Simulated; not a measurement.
# I6Cs2Sn, a composed functional: a self-consistent calculation at fixed positions

Program: an electronic-structure code (development build), plane waves with its own PAW datasets. The cell is strained, with displaced atoms. It was generated, and needn't be a real material.

## Input

Lengths are in Å, energies in eV and positions fractional. Keys for the starting density, mixing and convergence are left out.

```yaml
crystal:
  lattice:
    - [-0.119478, 5.922826, 5.939866]
    - [5.987848, -0.113229, 5.933618]
    - [5.723103, 5.651832, 0.151516]
  atoms:
    - { symbol: I, position: [0.769707, 0.237555, 0.250459] }
    - { symbol: I, position: [0.26233, 0.7449, 0.254485] }
    - { symbol: I, position: [0.230427, 0.759769, 0.767658] }
    - { symbol: I, position: [0.746947, 0.263429, 0.74253] }
    - { symbol: I, position: [0.260993, 0.230558, 0.764817] }
    - { symbol: I, position: [0.774835, 0.73342, 0.255643] }
    - { symbol: Cs, position: [0.246611, 0.234282, 0.263304] }
    - { symbol: Cs, position: [0.749887, 0.735103, 0.747976] }
    - { symbol: Sn, position: [0.002101, 0.987489, 0.012684] }
kpoints:
  mp_grid: { grid: [2, 2, 2], shift: [0, 0, 0] }
magnetization:
  spin_polarized: false
scf:
  occupations: { method: fermi_dirac }
hamiltonian:
  pseudopotentials: { kind: paw }
  xc: { exchange: pbesol, correlation: pbesol, exx: { coeff: 0.16 } }
basis:
  ecutwfc: 420
```

## Result

The hybrid ran on the mesh above. Its free energy and density were then corrected to a 3×3×3 mesh, by adding the change that a PBEsol run showed between the two meshes.

- Free energy: -61876.2254 eV per cell, -6875.1362 eV per atom (its zero depends on the PAW datasets)
- Valence electrons: 134
- k-points at the start of the run: 8
- Spin: not polarised

Electrons near each atom are the smooth valence density's integral over a sphere (radii in Å: I 1.40, Cs 1.40, Sn 1.40). The spheres may overlap, only waves up to 11 Å⁻¹ are summed, and the values aren't ionic charges.

| Atom | Electrons |
|---|---|
| I 1 | 15.08 |
| I 2 | 15.09 |
| I 3 | 15.10 |
| I 4 | 15.07 |
| I 5 | 15.08 |
| I 6 | 15.09 |
| Cs 7 | 6.67 |
| Cs 8 | 6.67 |
| Sn 9 | 12.03 |

Long-wave Fourier components of the smooth valence density, as its integral over the cell times exp(-iG·r), in electrons:

| h k l | d, Å | Re | Im |
|---|---|---|---|
| 1 0 0 | 6.931 | 16.0 | -0.30 |
| 0 1 0 | 6.919 | 12.9 | 1.00 |
| 1 1 1 | 6.746 | 12.6 | -0.20 |
| 0 0 1 | 6.517 | 12.7 | -1.05 |
| 0 1 1 | 5.904 | 28.3 | 1.54 |
| 1 1 0 | 5.858 | 27.9 | -2.02 |
| 1 0 1 | 5.833 | 27.3 | -6.99 |
| 1 -1 0 | 4.293 | -5.92 | -7.25 |
| 1 2 1 | 4.214 | -5.91 | 0.24 |
| 2 1 1 | 4.193 | -5.54 | 5.69 |
| 1 0 -1 | 4.105 | -5.32 | -0.04 |
| 0 1 -1 | 4.076 | -5.66 | 0.91 |
| 1 1 2 | 4.019 | -5.96 | -0.21 |
| 0 2 1 | 3.637 | 2.98 | 1.02 |

This state isn't known to be the ground state.
